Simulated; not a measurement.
# Pd2B2Ce, PBE: a self-consistent calculation at fixed positions

Program: an electronic-structure code (development build), plane waves with its own PAW datasets. The cell is a known structure type with other elements put in, then strained and with its atoms displaced. It was generated, and needn't be a real material.

## Input

Lengths are in Å, energies in eV and positions fractional. Keys for the starting density, mixing and convergence are left out.

```yaml
crystal:
  lattice:
    - [0.009604, 3.9175, 0.014225]
    - [3.91786, 0.009604, 0.031922]
    - [1.925917, 1.946701, -4.665847]
  atoms:
    - { symbol: Pd, position: [0.745396, 0.231312, 0.491443] }
    - { symbol: Pd, position: [0.269742, 0.733733, 0.502928] }
    - { symbol: B, position: [0.390918, 0.381479, 0.256194] }
    - { symbol: B, position: [0.612684, 0.623777, 0.754698] }
    - { symbol: Ce, position: [0.001196, 0.996095, 0.011439] }
kpoints:
  mp_grid: { grid: [5, 5, 4], shift: [0.0, 0.5, 0.0] }
magnetization:
  spin_polarized: false
scf:
  occupations: { method: fermi_dirac }
  lower_state_search: "off"
hamiltonian:
  pseudopotentials: { kind: paw }
  xc: pbe
basis:
  ecutwfc: 420
```

## Result

- Free energy: -20834.1991 eV per cell, -4166.8398 eV per atom (its zero depends on the PAW datasets)
- Energy extrapolated to zero smearing: -20834.0765 eV per cell
- Valence electrons: 54
- k-points at the start of the run: 51
- Spin: not polarised

Electrons near each atom are the smooth valence density's integral over a sphere (radii in Å: Pd 1.40, B 1.15, Ce 1.40). The spheres may overlap, only waves up to 11 Å⁻¹ are summed, and the values aren't ionic charges.

| Atom | Electrons |
|---|---|
| Pd 1 | 17.65 |
| Pd 2 | 17.65 |
| B 3 | 2.70 |
| B 4 | 2.62 |
| Ce 5 | 9.38 |

Long-wave Fourier components of the smooth valence density, as its integral over the cell times exp(-iG·r), in electrons:

| h k l | d, Å | Re | Im |
|---|---|---|---|
| 0 0 1 | 4.688 | -21.9 | -1.09 |
| 0 1 0 | 3.636 | 3.71 | 0.21 |
| 1 0 0 | 3.624 | 1.32 | 0.08 |
| 1 0 1 | 3.605 | 6.74 | -0.47 |
| 0 1 1 | 3.594 | 2.44 | -0.31 |
| 1 1 1 | 2.777 | -15.3 | -2.11 |
| 1 -1 0 | 2.763 | -15.2 | 3.30 |
| 0 1 -1 | 2.463 | 4.76 | 0.36 |
| 1 0 -1 | 2.452 | 4.83 | 0.17 |
| 1 0 2 | 2.435 | 1.37 | -0.51 |
| 0 1 2 | 2.424 | 5.58 | -0.23 |
| 1 1 0 | 2.407 | 21.7 | 1.23 |
| 1 -1 1 | 2.387 | 20.9 | -2.88 |
| 1 -1 -1 | 2.374 | 21.0 | -3.12 |

This state isn't known to be the ground state.
